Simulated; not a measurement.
# Se8Cd2Sn2Ag4, PBE: a self-consistent calculation at fixed positions

Program: an electronic-structure code (development build), plane waves with its own PAW datasets. The cell is a known structure type with other elements put in, then strained and with its atoms displaced. It was generated, and needn't be a real material.

## Input

Lengths are in Å, energies in eV and positions fractional. Keys for the starting density, mixing and convergence are left out.

```yaml
crystal:
  lattice:
    - [8.3523, 0.02688, -0.064726]
    - [0.023319, 7.11414, -0.049054]
    - [-0.053474, -0.046716, 6.871758]
  atoms:
    - { symbol: Se, position: [0.00385, 0.624541, 0.161644] }
    - { symbol: Se, position: [0.489495, 0.367881, 0.63787] }
    - { symbol: Cd, position: [0.994264, 0.64596, 0.525916] }
    - { symbol: Cd, position: [0.509584, 0.354695, 0.036851] }
    - { symbol: Se, position: [0.24756, 0.17688, 0.117461] }
    - { symbol: Se, position: [0.23913, 0.827844, 0.623782] }
    - { symbol: Se, position: [0.738941, 0.171055, 0.137956] }
    - { symbol: Se, position: [0.761414, 0.818292, 0.636387] }
    - { symbol: Sn, position: [0.9819, 0.336416, 0.033834] }
    - { symbol: Sn, position: [0.507865, 0.655695, 0.524556] }
    - { symbol: Ag, position: [0.24825, 0.164614, 0.512598] }
    - { symbol: Ag, position: [0.250756, 0.842791, 0.997295] }
    - { symbol: Ag, position: [0.755363, 0.163224, 0.501327] }
    - { symbol: Ag, position: [0.753559, 0.858378, 0.996214] }
    - { symbol: Se, position: [0.985043, 0.321021, 0.653132] }
    - { symbol: Se, position: [0.505493, 0.67393, 0.175597] }
kpoints:
  mp_grid: { grid: [2, 3, 3], shift: [0.0, 0.5, 0.0] }
magnetization:
  spin_polarized: false
scf:
  occupations: { method: fermi_dirac }
  lower_state_search: "off"
hamiltonian:
  pseudopotentials: { kind: paw }
  xc: pbe
basis:
  ecutwfc: 420
```

## Result

- Free energy: -102673.8365 eV per cell, -6417.1148 eV per atom (its zero depends on the PAW datasets)
- Energy extrapolated to zero smearing: -102673.8331 eV per cell
- Valence electrons: 272
- k-points at the start of the run: 10
- Spin: not polarised

Electrons near each atom are the smooth valence density's integral over a sphere (radii in Å: Se 1.40, Cd 1.40, Sn 1.40, Ag 1.40). The spheres may overlap, only waves up to 11 Å⁻¹ are summed, and the values aren't ionic charges.

| Atom | Electrons |
|---|---|
| Se 1 | 15.31 |
| Se 2 | 15.32 |
| Cd 3 | 19.03 |
| Cd 4 | 18.91 |
| Se 5 | 15.15 |
| Se 6 | 15.15 |
| Se 7 | 15.35 |
| Se 8 | 15.24 |
| Sn 9 | 12.54 |
| Sn 10 | 12.60 |
| Ag 11 | 18.10 |
| Ag 12 | 18.08 |
| Ag 13 | 18.17 |
| Ag 14 | 18.13 |
| Se 15 | 15.19 |
| Se 16 | 15.22 |

Long-wave Fourier components of the smooth valence density, as its integral over the cell times exp(-iG·r), in electrons:

| h k l | d, Å | Re | Im |
|---|---|---|---|
| 1 0 0 | 8.351 | 2.36 | 4.33 |
| 0 1 0 | 7.114 | -3.98 | -2.52 |
| 0 0 1 | 6.871 | -3.62 | -1.71 |
| 1 1 0 | 5.432 | 3.05 | 4.68 |
| 1 -1 0 | 5.399 | 0.03 | -6.37 |
| 1 0 -1 | 5.347 | -13.4 | -5.70 |
| 1 0 1 | 5.266 | -10.1 | 6.49 |
| 0 1 -1 | 4.976 | 11.2 | -4.13 |
| 0 1 1 | 4.909 | -1.41 | 3.60 |
| 1 1 -1 | 4.304 | 3.63 | -0.12 |
| 1 -1 1 | 4.246 | 3.20 | 7.45 |
| 1 -1 -1 | 4.244 | -0.65 | -5.01 |
| 1 1 1 | 4.220 | 5.04 | 1.80 |
| 2 0 0 | 4.176 | -9.30 | 2.53 |

This state isn't known to be the ground state.
